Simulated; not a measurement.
# La2Cu2Si2, PBE: a self-consistent calculation at fixed positions

Program: an electronic-structure code (development build), plane waves with its own PAW datasets. The cell is disordered. It was generated, and needn't be a real material.

## Input

Lengths are in Å, energies in eV and positions fractional. Keys for the starting density, mixing and convergence are left out.

```yaml
crystal:
  lattice:
    - [4.500124, 0.417344, 1.065189]
    - [-0.302601, 7.025936, -0.408931]
    - [0.451625, -0.691702, 4.662491]
  atoms:
    - { symbol: La, position: [0.855876, 0.1978, 0.809106] }
    - { symbol: La, position: [0.266568, 0.577352, 0.081116] }
    - { symbol: Cu, position: [0.232866, 0.032429, 0.145129] }
    - { symbol: Cu, position: [0.736633, 0.867571, 0.149739] }
    - { symbol: Si, position: [0.595456, 0.820186, 0.676581] }
    - { symbol: Si, position: [0.66346, 0.487082, 0.426715] }
kpoints:
  mp_grid: { grid: [4, 3, 4], shift: [0.5, 0.0, 0.5] }
magnetization:
  spin_polarized: false
scf:
  occupations: { method: fermi_dirac, width: 0.0549 }
  lower_state_search: "off"
hamiltonian:
  pseudopotentials: { kind: paw }
  xc: pbe
basis:
  ecutwfc: 420
```

## Result

- Free energy: -27022.8663 eV per cell, -4503.8110 eV per atom (its zero depends on the PAW datasets)
- Energy extrapolated to zero smearing: -27022.8544 eV per cell
- Valence electrons: 68
- k-points at the start of the run: 24
- Spin: not polarised

Electrons near each atom are the smooth valence density's integral over a sphere (radii in Å: La 1.40, Cu 1.40, Si 1.40). The spheres may overlap, only waves up to 11 Å⁻¹ are summed, and the values aren't ionic charges.

| Atom | Electrons |
|---|---|
| La 1 | 8.23 |
| La 2 | 8.31 |
| Cu 3 | 18.44 |
| Cu 4 | 18.53 |
| Si 5 | 3.40 |
| Si 6 | 3.39 |

Long-wave Fourier components of the smooth valence density, as the integral over the cell of the density times exp(-iG·r), in electrons:

| h k l | d, Å | Re | Im |
|---|---|---|---|
| 0 1 0 | 6.854 | 22.9 | 8.04 |
| 1 0 0 | 4.397 | 0.70 | 1.91 |
| 0 0 1 | 4.390 | 25.0 | -22.7 |
| 0 1 -1 | 4.153 | 1.63 | 20.1 |
| 1 1 0 | 3.892 | -6.08 | -5.86 |
| 1 0 1 | 3.766 | -4.17 | -3.24 |
| 1 -1 0 | 3.536 | 11.7 | 5.65 |
| 1 -1 1 | 3.459 | -0.27 | -10.2 |
| 0 2 0 | 3.427 | 12.2 | 3.62 |
| 0 1 1 | 3.364 | 23.7 | -10.7 |
| 1 1 1 | 3.162 | -5.62 | 12.1 |
| 0 2 -1 | 3.062 | 0.29 | 15.4 |
| 1 2 0 | 2.852 | -22.0 | -21.5 |
| 1 1 -1 | 2.713 | -2.91 | -12.1 |

This state isn't known to be the ground state.
